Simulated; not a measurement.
# Al3Zr, PBE: a self-consistent calculation at fixed positions

Program: an electronic-structure code (development build), plane waves with its own PAW datasets. The cell is a known structure type with other elements put in, at an estimated volume. It was generated, and needn't be a real material.

## Input

Lengths are in Å, energies in eV and positions fractional. Keys for the starting density, mixing and convergence are left out.

```yaml
crystal:
  lattice:
    - [3.860246, 0.0, 0.0]
    - [0.0, 3.860246, 0.0]
    - [0.0, 0.0, 3.860246]
  atoms:
    - { symbol: Al, position: [0.0, 0.5, 0.5] }
    - { symbol: Al, position: [0.5, 0.0, 0.5] }
    - { symbol: Al, position: [0.5, 0.5, 0.0] }
    - { symbol: Zr, position: [0.0, 0.0, 0.0] }
kpoints:
  mp_grid: { grid: [5, 5, 5], shift: [0.0, 0.0, 0.0] }
magnetization:
  spin_polarized: false
scf:
  occupations: { method: methfessel_paxton, width: 0.0532 }
  lower_state_search: "off"
hamiltonian:
  pseudopotentials: { kind: paw }
  xc: pbe
basis:
  ecutwfc: 420
```

## Result

- Free energy: -5797.3315 eV per cell, -1449.3329 eV per atom (its zero depends on the PAW datasets)
- Energy extrapolated to zero smearing: -5797.3309 eV per cell
- Valence electrons: 21
- k-points at the start of the run: 10
- Spin: not polarised

Electrons near each atom are the smooth valence density's integral over a sphere (radii in Å: Al 1.40, Zr 1.40). The spheres may overlap, only waves up to 11 Å⁻¹ are summed, and the values aren't ionic charges.

| Atom | Electrons |
|---|---|
| Al 1 | 2.60 |
| Al 2 | 2.60 |
| Al 3 | 2.60 |
| Zr 4 | 10.59 |

Long-wave Fourier components of the smooth valence density, as its integral over the cell times exp(-iG·r), in electrons:

| h k l | d, Å | Re | Im |
|---|---|---|---|
| 0 0 1 | 3.860 | 6.58 | 0.00 |
| 0 1 0 | 3.860 | 6.58 | 0.00 |
| 1 0 0 | 3.860 | 6.58 | 0.00 |
| 0 1 1 | 2.730 | 4.93 | 0.00 |
| 0 1 -1 | 2.730 | 4.93 | 0.00 |
| 1 0 1 | 2.730 | 4.93 | 0.00 |
| 1 0 -1 | 2.730 | 4.93 | 0.00 |
| 1 1 0 | 2.730 | 4.93 | 0.00 |
| 1 -1 0 | 2.730 | 4.93 | 0.00 |
| 1 1 1 | 2.229 | 3.77 | 0.00 |
| 1 1 -1 | 2.229 | 3.77 | 0.00 |
| 1 -1 1 | 2.229 | 3.77 | 0.00 |
| 1 -1 -1 | 2.229 | 3.77 | 0.00 |
| 0 0 2 | 1.930 | 2.38 | 0.00 |

This state isn't known to be the ground state.
